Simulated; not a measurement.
# Cu2S2Fe2O2, PBE +U: a self-consistent calculation at fixed positions

Program: an electronic-structure code (development build), plane waves with its own PAW datasets. The cell matches entry 7129253 of the Crystallography Open Database, at 1.047 times its volume per atom.

## Input

Lengths are in Å, energies in eV and positions fractional. Keys for the starting density, mixing and convergence are left out.

```yaml
crystal:
  lattice:
    - [3.88101519, 0.0, 0.0]
    - [0.0, 3.88101519, 0.0]
    - [0.0, 0.0, 8.77871642]
  atoms:
    - { symbol: Cu, position: [0.75, 0.25, 0.5], spin: 1.0 }
    - { symbol: Cu, position: [0.25, 0.75, 0.5], spin: -1.0 }
    - { symbol: S, position: [0.25, 0.25, 0.3442], spin: 0.0 }
    - { symbol: S, position: [0.75, 0.75, 0.6558], spin: 0.0 }
    - { symbol: Fe, position: [0.25, 0.75, 0.0], spin: 4.0 }
    - { symbol: Fe, position: [0.75, 0.25, 0.0], spin: -4.0 }
    - { symbol: O, position: [0.25, 0.25, 0.9256], spin: 0.0 }
    - { symbol: O, position: [0.75, 0.75, 0.0744], spin: 0.0 }
kpoints:
  mp_grid: { grid: [5, 5, 2], shift: [0.0, 0.0, 0.0] }
magnetization:
  spin_polarized: true
scf:
  occupations: { method: gaussian, width: 0.0912 }
hamiltonian:
  pseudopotentials: { kind: paw }
  xc: pbe
  hubbard:
    projectors: all-electron-ortho-atomic
    sites:
      - { species: Cu, l: d, u_eff: 4.8 }
      - { species: Fe, l: d, u_eff: 2.13 }
basis:
  ecutwfc: 420
```

## Result

- Free energy: -25145.3680 eV per cell, -3143.1710 eV per atom (its zero depends on the PAW datasets)
- Energy extrapolated to zero smearing: -25145.3573 eV per cell
- Valence electrons: 94
- k-points at the start of the run: 12
- Spin: collinear
- Total spin moment of the cell: about 0.0 μB

Electrons near each atom are the smooth valence density's integral over a sphere (radii in Å: Cu 1.40, S 1.32, Fe 1.40, O 0.95). The spheres may overlap, only waves up to 11 Å⁻¹ are summed, and the values aren't ionic charges. The spin moments are the program's own, from other spheres that don't overlap.

| Atom | Electrons | Spin moment, μB |
|---|---|---|
| Cu 1 | 18.66 | 0.00 |
| Cu 2 | 18.66 | 0.00 |
| S 3 | 5.24 | 0.00 |
| S 4 | 5.24 | 0.00 |
| Fe 5 | 15.45 | 3.35 |
| Fe 6 | 15.45 | -3.35 |
| O 7 | 5.66 | 0.00 |
| O 8 | 5.66 | 0.00 |

Long-wave Fourier components of the smooth valence density, as its integral over the cell times exp(-iG·r), in electrons:

| h k l | d, Å | Re | Im |
|---|---|---|---|
| 0 0 1 | 8.779 | -2.03 | 0.00 |
| 0 0 2 | 4.389 | 62.6 | 0.00 |
| 0 1 1 | 3.550 | -0.99 | 0.00 |
| 0 1 -1 | 3.550 | 0.99 | 0.00 |
| 1 0 1 | 3.550 | -0.99 | 0.00 |
| 1 0 -1 | 3.550 | 0.99 | 0.00 |
| 0 0 3 | 2.926 | -0.37 | 0.00 |
| 0 1 2 | 2.908 | 11.6 | 0.00 |
| 0 1 -2 | 2.908 | -11.6 | 0.00 |
| 1 0 2 | 2.908 | 11.6 | 0.00 |
| 1 0 -2 | 2.908 | -11.6 | 0.00 |
| 1 1 0 | 2.744 | 36.6 | 0.00 |
| 1 -1 0 | 2.744 | -36.6 | 0.00 |
| 1 1 1 | 2.619 | -11.4 | 0.00 |

This state isn't known to be the ground state.
